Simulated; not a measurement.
# YCr6Al6, a composed functional: a self-consistent calculation at fixed positions

Program: an electronic-structure code (development build), plane waves with its own PAW datasets. The cell is a known structure type with other elements put in, then strained and with its atoms displaced. It was generated, and needn't be a real material.

## Input

Lengths are in Å, energies in eV and positions fractional. Keys for the starting density, mixing and convergence are left out.

```yaml
crystal:
  lattice:
    - [2.492551, 4.374236, 0.004497]
    - [-2.445303, 4.346958, 0.007525]
    - [-0.005003, 0.011468, 8.183141]
  atoms:
    - { symbol: "Y", position: [0.990809, 0.006034, 0.510174] }
    - { symbol: Cr, position: [0.493719, 0.506241, 0.24261] }
    - { symbol: Cr, position: [0.494445, 0.998324, 0.248183] }
    - { symbol: Cr, position: [0.990508, 0.508443, 0.244487] }
    - { symbol: Cr, position: [0.000917, 0.49415, 0.752357] }
    - { symbol: Cr, position: [0.498617, 0.010226, 0.746119] }
    - { symbol: Cr, position: [0.482146, 0.514399, 0.747906] }
    - { symbol: Al, position: [0.004795, 0.010939, 0.171804] }
    - { symbol: Al, position: [0.993066, 0.992408, 0.825223] }
    - { symbol: Al, position: [0.643324, 0.691718, 0.99976] }
    - { symbol: Al, position: [0.335494, 0.350867, 0.001125] }
    - { symbol: Al, position: [0.672145, 0.663497, 0.501052] }
    - { symbol: Al, position: [0.343361, 0.315601, 0.496989] }
kpoints:
  mp_grid: { grid: [4, 4, 3], shift: [0.5, 0.0, 0.0] }
magnetization:
  spin_polarized: false
scf:
  occupations: { method: fermi_dirac }
  lower_state_search: "off"
hamiltonian:
  pseudopotentials: { kind: paw }
  xc: { exchange: { b88: 0.87, slater: 0.13 }, correlation: pbesol }
basis:
  ecutwfc: 420
```

## Result

- Free energy: -27330.9999 eV per cell, -2102.3846 eV per atom (its zero depends on the PAW datasets)
- Energy extrapolated to zero smearing: -27330.8508 eV per cell
- Valence electrons: 113
- k-points at the start of the run: 24
- Spin: not polarised

Electrons near each atom are the smooth valence density's integral over a sphere (radii in Å: Y 1.40, Cr 1.40, Al 1.40). The spheres may overlap, only waves up to 11 Å⁻¹ are summed, and the values aren't ionic charges.

| Atom | Electrons |
|---|---|
| Y 1 | 9.26 |
| Cr 2 | 13.97 |
| Cr 3 | 14.01 |
| Cr 4 | 13.94 |
| Cr 5 | 13.95 |
| Cr 6 | 14.02 |
| Cr 7 | 13.97 |
| Al 8 | 2.47 |
| Al 9 | 2.51 |
| Al 10 | 2.61 |
| Al 11 | 2.62 |
| Al 12 | 2.72 |
| Al 13 | 2.73 |

Long-wave Fourier components of the smooth valence density, as its integral over the cell times exp(-iG·r), in electrons:

| h k l | d, Å | Re | Im |
|---|---|---|---|
| 0 0 1 | 8.183 | -6.64 | 0.62 |
| 1 1 0 | 4.360 | -15.4 | 0.14 |
| 1 0 0 | 4.317 | -15.7 | -1.20 |
| 0 1 0 | 4.277 | -15.2 | 0.83 |
| 0 0 2 | 4.092 | -56.4 | -3.56 |
| 1 1 1 | 3.853 | -6.95 | 0.39 |
| 1 1 -1 | 3.844 | -4.43 | -0.56 |
| 1 0 1 | 3.819 | -4.55 | 0.01 |
| 1 0 -1 | 3.818 | -6.70 | -1.05 |
| 0 1 1 | 3.794 | -5.79 | 0.94 |
| 0 1 -1 | 3.787 | -7.96 | 0.06 |
| 1 1 2 | 2.988 | 22.1 | -0.60 |
| 1 1 -2 | 2.979 | 22.2 | 0.95 |
| 1 0 2 | 2.970 | 22.0 | 2.37 |

This state isn't known to be the ground state.
